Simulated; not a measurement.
# Li4Bi2, PBEsol: a self-consistent calculation at fixed positions

Program: an electronic-structure code (development build), plane waves with its own PAW datasets. The cell is a known structure type with other elements put in, then strained and with its atoms displaced. It was generated, and needn't be a real material.

## Input

Lengths are in Å, energies in eV and positions fractional. Keys for the starting density, mixing and convergence are left out.

```yaml
crystal:
  lattice:
    - [-0.003445, 4.073451, -0.001326]
    - [4.067321, -0.003445, 0.007125]
    - [2.019454, 2.037325, -7.130953]
  atoms:
    - { symbol: Li, position: [0.539996, 0.022151, 0.963427] }
    - { symbol: Li, position: [0.998805, 0.544897, 0.980301] }
    - { symbol: Li, position: [0.313556, 0.347621, 0.318836] }
    - { symbol: Li, position: [0.675649, 0.674639, 0.676101] }
    - { symbol: Bi, position: [0.132035, 0.143081, 0.698156] }
    - { symbol: Bi, position: [0.852653, 0.871342, 0.270862] }
kpoints:
  mp_grid: { grid: [5, 5, 3], shift: [0.0, 0.5, 0.5] }
magnetization:
  spin_polarized: false
scf:
  occupations: { method: fermi_dirac }
  lower_state_search: "off"
hamiltonian:
  pseudopotentials: { kind: paw }
  xc: pbesol
basis:
  ecutwfc: 420
```

## Result

- Free energy: -25297.8864 eV per cell, -4216.3144 eV per atom (its zero depends on the PAW datasets)
- Energy extrapolated to zero smearing: -25297.8403 eV per cell
- Valence electrons: 42
- k-points at the start of the run: 38
- Spin: not polarised

Electrons near each atom are the smooth valence density's integral over a sphere (radii in Å: Li 1.40, Bi 1.40). The spheres may overlap, only waves up to 11 Å⁻¹ are summed, and the values aren't ionic charges.

| Atom | Electrons |
|---|---|
| Li 1 | 2.79 |
| Li 2 | 2.77 |
| Li 3 | 2.74 |
| Li 4 | 2.75 |
| Bi 5 | 12.96 |
| Bi 6 | 12.89 |

Long-wave Fourier components of the smooth valence density, as its integral over the cell times exp(-iG·r), in electrons:

| h k l | d, Å | Re | Im |
|---|---|---|---|
| 0 0 1 | 7.134 | -3.05 | 0.33 |
| 1 0 1 | 3.918 | 9.34 | 1.99 |
| 1 0 0 | 3.916 | 11.2 | 1.10 |
| 0 1 0 | 3.915 | 11.2 | -0.15 |
| 0 1 1 | 3.908 | 9.50 | 1.30 |
| 0 0 2 | 3.567 | -15.2 | -1.93 |
| 0 1 -1 | 3.096 | -10.5 | 1.79 |
| 1 0 2 | 3.095 | -10.8 | -3.23 |
| 1 0 -1 | 3.093 | -10.5 | 1.43 |
| 0 1 2 | 3.086 | -11.2 | -1.70 |
| 1 -1 0 | 2.881 | 14.9 | 1.46 |
| 1 1 1 | 2.876 | 14.8 | 1.98 |
| 1 -1 1 | 2.674 | -7.17 | -1.56 |
| 1 1 0 | 2.669 | -7.39 | 1.22 |

This state isn't known to be the ground state.
